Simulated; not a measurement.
# Li2PbGeS4, PBE: a self-consistent calculation at fixed positions

Program: an electronic-structure code (development build), plane waves with its own PAW datasets. The cell is a known structure type with other elements put in, then strained and with its atoms displaced. It was generated, and needn't be a real material.

## Input

Lengths are in Å, energies in eV and positions fractional. Keys for the starting density, mixing and convergence are left out.

```yaml
crystal:
  lattice:
    - [-3.204534, 3.116948, 3.869898]
    - [3.213818, -3.180439, 3.930706]
    - [3.225927, 3.201832, -3.922949]
  atoms:
    - { symbol: Li, position: [0.745195, 0.277101, 0.503265] }
    - { symbol: Li, position: [0.249686, 0.748847, 0.49229] }
    - { symbol: Pb, position: [0.481819, 0.482933, 0.970082] }
    - { symbol: Ge, position: [0.976051, 0.002127, 0.003394] }
    - { symbol: S, position: [0.337147, 0.34899, 0.381351] }
    - { symbol: S, position: [0.64752, 0.0302, 0.980318] }
    - { symbol: S, position: [0.94776, 0.958564, 0.589608] }
    - { symbol: S, position: [0.024393, 0.648838, 0.003525] }
kpoints:
  mp_grid: { grid: [4, 4, 4], shift: [0.0, 0.5, 0.0] }
magnetization:
  spin_polarized: false
scf:
  occupations: { method: fermi_dirac, width: 0.041 }
  lower_state_search: "off"
hamiltonian:
  pseudopotentials: { kind: paw }
  xc: pbe
basis:
  ecutwfc: 420
```

## Result

- Free energy: -20224.4764 eV per cell, -2528.0596 eV per atom (its zero depends on the PAW datasets)
- Energy extrapolated to zero smearing: -20224.4764 eV per cell
- Valence electrons: 58
- k-points at the start of the run: 32
- Spin: not polarised

Electrons near each atom are the smooth valence density's integral over a sphere (radii in Å: Li 1.40, Pb 1.40, Ge 1.40, S 1.32). The spheres may overlap, only waves up to 11 Å⁻¹ are summed, and the values aren't ionic charges.

| Atom | Electrons |
|---|---|
| Li 1 | 2.87 |
| Li 2 | 2.98 |
| Pb 3 | 11.80 |
| Ge 4 | 13.92 |
| S 5 | 5.49 |
| S 6 | 5.71 |
| S 7 | 5.34 |
| S 8 | 5.44 |

Long-wave Fourier components of the smooth valence density, as its integral over the cell times exp(-iG·r), in electrons:

| h k l | d, Å | Re | Im |
|---|---|---|---|
| 0 1 0 | 4.972 | 4.30 | -0.96 |
| 1 0 -1 | 4.960 | 4.98 | 3.84 |
| 0 1 -1 | 4.950 | 4.27 | 0.69 |
| 1 0 0 | 4.870 | 4.71 | 1.06 |
| 0 0 1 | 4.525 | 18.6 | 1.42 |
| 1 -1 0 | 4.495 | 19.3 | 1.96 |
| 1 1 -1 | 3.900 | 9.88 | 2.21 |
| 1 -1 -1 | 3.220 | 12.6 | 0.95 |
| 1 -1 1 | 3.159 | 12.2 | 2.28 |
| 1 1 -2 | 2.969 | 20.5 | 8.96 |
| 0 2 -1 | 2.966 | 19.8 | -9.03 |
| 1 1 0 | 2.939 | 19.0 | 11.1 |
| 2 0 -1 | 2.926 | 19.8 | -4.56 |
| 1 0 -2 | 2.704 | 1.74 | 8.48 |

This state isn't known to be the ground state.
